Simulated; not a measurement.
# Ho2Ge2Pt2, PBE: a self-consistent calculation at fixed positions

Program: an electronic-structure code (development build), plane waves with its own PAW datasets. The cell is disordered. It was generated, and needn't be a real material.

## Input

Lengths are in Å, energies in eV and positions fractional. Keys for the starting density, mixing and convergence are left out.

```yaml
crystal:
  lattice:
    - [4.718351, 0.171008, -0.527675]
    - [0.25768, 5.390232, 0.075626]
    - [0.05853, -0.005161, 5.295664]
  atoms:
    - { symbol: Ho, position: [0.620958, 0.435303, 0.946362] }
    - { symbol: Ho, position: [0.932978, 0.063706, 0.582969] }
    - { symbol: Ge, position: [0.789788, 0.577904, 0.460417] }
    - { symbol: Ge, position: [0.160003, 0.27288, 0.171805] }
    - { symbol: Pt, position: [0.416701, 0.935935, 0.96905] }
    - { symbol: Pt, position: [0.274658, 0.67503, 0.356363] }
kpoints:
  mp_grid: { grid: [4, 4, 4], shift: [0.0, 0.0, 0.5] }
magnetization:
  spin_polarized: false
scf:
  occupations: { method: fermi_dirac }
  lower_state_search: "off"
hamiltonian:
  pseudopotentials: { kind: paw }
  xc: pbe
basis:
  ecutwfc: 420
```

## Result

- Free energy: -56272.0965 eV per cell, -9378.6828 eV per atom (its zero depends on the PAW datasets)
- Energy extrapolated to zero smearing: -56271.4348 eV per cell
- Valence electrons: 106
- k-points at the start of the run: 32
- Spin: not polarised

Electrons near each atom are the smooth valence density's integral over a sphere (radii in Å: Ho 1.40, Ge 1.40, Pt 1.40). The spheres may overlap, only waves up to 11 Å⁻¹ are summed, and the values aren't ionic charges.

| Atom | Electrons |
|---|---|
| Ho 1 | 19.08 |
| Ho 2 | 19.00 |
| Ge 3 | 13.18 |
| Ge 4 | 13.19 |
| Pt 5 | 17.00 |
| Pt 6 | 17.10 |

Long-wave Fourier components of the smooth valence density, as its integral over the cell times exp(-iG·r), in electrons:

| h k l | d, Å | Re | Im |
|---|---|---|---|
| 0 1 0 | 5.378 | -5.37 | -0.77 |
| 0 0 1 | 5.268 | 0.83 | -7.97 |
| 1 0 0 | 4.710 | -2.38 | -1.39 |
| 0 1 1 | 3.805 | 3.02 | 0.34 |
| 0 1 -1 | 3.723 | -6.72 | -25.6 |
| 1 0 -1 | 3.703 | -11.5 | -5.23 |
| 1 1 0 | 3.700 | 17.2 | -23.7 |
| 1 -1 0 | 3.405 | 4.24 | -0.51 |
| 1 0 1 | 3.347 | -49.9 | -10.9 |
| 1 1 -1 | 3.124 | -11.5 | -21.6 |
| 1 -1 -1 | 2.981 | -14.5 | -17.5 |
| 1 1 1 | 2.940 | -9.70 | 0.83 |
| 1 -1 1 | 2.752 | 0.85 | -8.84 |
| 0 2 0 | 2.689 | 14.8 | -5.61 |

This state isn't known to be the ground state.
